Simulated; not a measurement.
# CsZn4As3, r2SCAN: a self-consistent calculation at fixed positions

Program: an electronic-structure code (development build), plane waves with its own PAW datasets. The cell is a known structure type with other elements put in, then strained and with its atoms displaced. It was generated, and needn't be a real material.

## Input

Lengths are in Å, energies in eV and positions fractional. Keys for the starting density, mixing and convergence are left out.

```yaml
crystal:
  lattice:
    - [2.145875, 3.716943, -0.0241]
    - [-2.156998, 3.723365, -0.008745]
    - [-0.036631, -2.52992, 11.308829]
  atoms:
    - { symbol: Cs, position: [0.471668, 0.474381, 0.505771] }
    - { symbol: Zn, position: [0.092847, 0.068652, 0.272124] }
    - { symbol: Zn, position: [0.913984, 0.926082, 0.715851] }
    - { symbol: Zn, position: [0.265124, 0.331633, 0.89515] }
    - { symbol: Zn, position: [0.706883, 0.691191, 0.100668] }
    - { symbol: As, position: [0.239094, 0.236044, 0.680917] }
    - { symbol: As, position: [0.758851, 0.77901, 0.336941] }
    - { symbol: As, position: [0.992104, 0.98115, 0.980198] }
kpoints:
  mp_grid: { grid: [5, 5, 2], shift: [0.0, 0.5, 0.5] }
magnetization:
  spin_polarized: false
scf:
  occupations: { method: fermi_dirac }
  lower_state_search: "off"
hamiltonian:
  pseudopotentials: { kind: paw }
  xc: r2scan
basis:
  ecutwfc: 500
```

## Result

- Free energy: -33583.1919 eV per cell, -4197.8990 eV per atom (its zero depends on the PAW datasets)
- Energy extrapolated to zero smearing: -33583.1912 eV per cell
- Valence electrons: 102
- k-points at the start of the run: 25
- Spin: not polarised

Electrons near each atom are the smooth valence density's integral over a sphere (radii in Å: Cs 1.40, Zn 1.40, As 1.40). The spheres may overlap, only waves up to 11 Å⁻¹ are summed, and the values aren't ionic charges.

| Atom | Electrons |
|---|---|
| Cs 1 | 6.82 |
| Zn 2 | 11.13 |
| Zn 3 | 11.25 |
| Zn 4 | 11.17 |
| Zn 5 | 10.92 |
| As 6 | 14.32 |
| As 7 | 14.16 |
| As 8 | 14.03 |

Long-wave Fourier components of the smooth valence density, as its integral over the cell times exp(-iG·r), in electrons:

| h k l | d, Å | Re | Im |
|---|---|---|---|
| 0 0 1 | 11.297 | 7.00 | 2.95 |
| 0 0 2 | 5.649 | -9.56 | 3.12 |
| 0 0 3 | 3.766 | 31.8 | 1.67 |
| 0 1 0 | 3.708 | 19.0 | 1.33 |
| 1 1 -1 | 3.701 | 22.3 | -1.51 |
| 1 0 0 | 3.693 | 21.0 | -0.86 |
| 1 0 -1 | 3.641 | -11.9 | -2.69 |
| 0 1 -1 | 3.641 | -17.2 | 1.85 |
| 1 1 0 | 3.627 | -12.3 | 3.87 |
| 1 1 -2 | 3.417 | 21.7 | 2.80 |
| 0 1 1 | 3.416 | 25.2 | 0.50 |
| 1 0 1 | 3.393 | 28.9 | 2.11 |
| 1 0 -2 | 3.276 | -10.7 | -0.37 |
| 0 1 -2 | 3.265 | -11.6 | 1.62 |

This state isn't known to be the ground state.
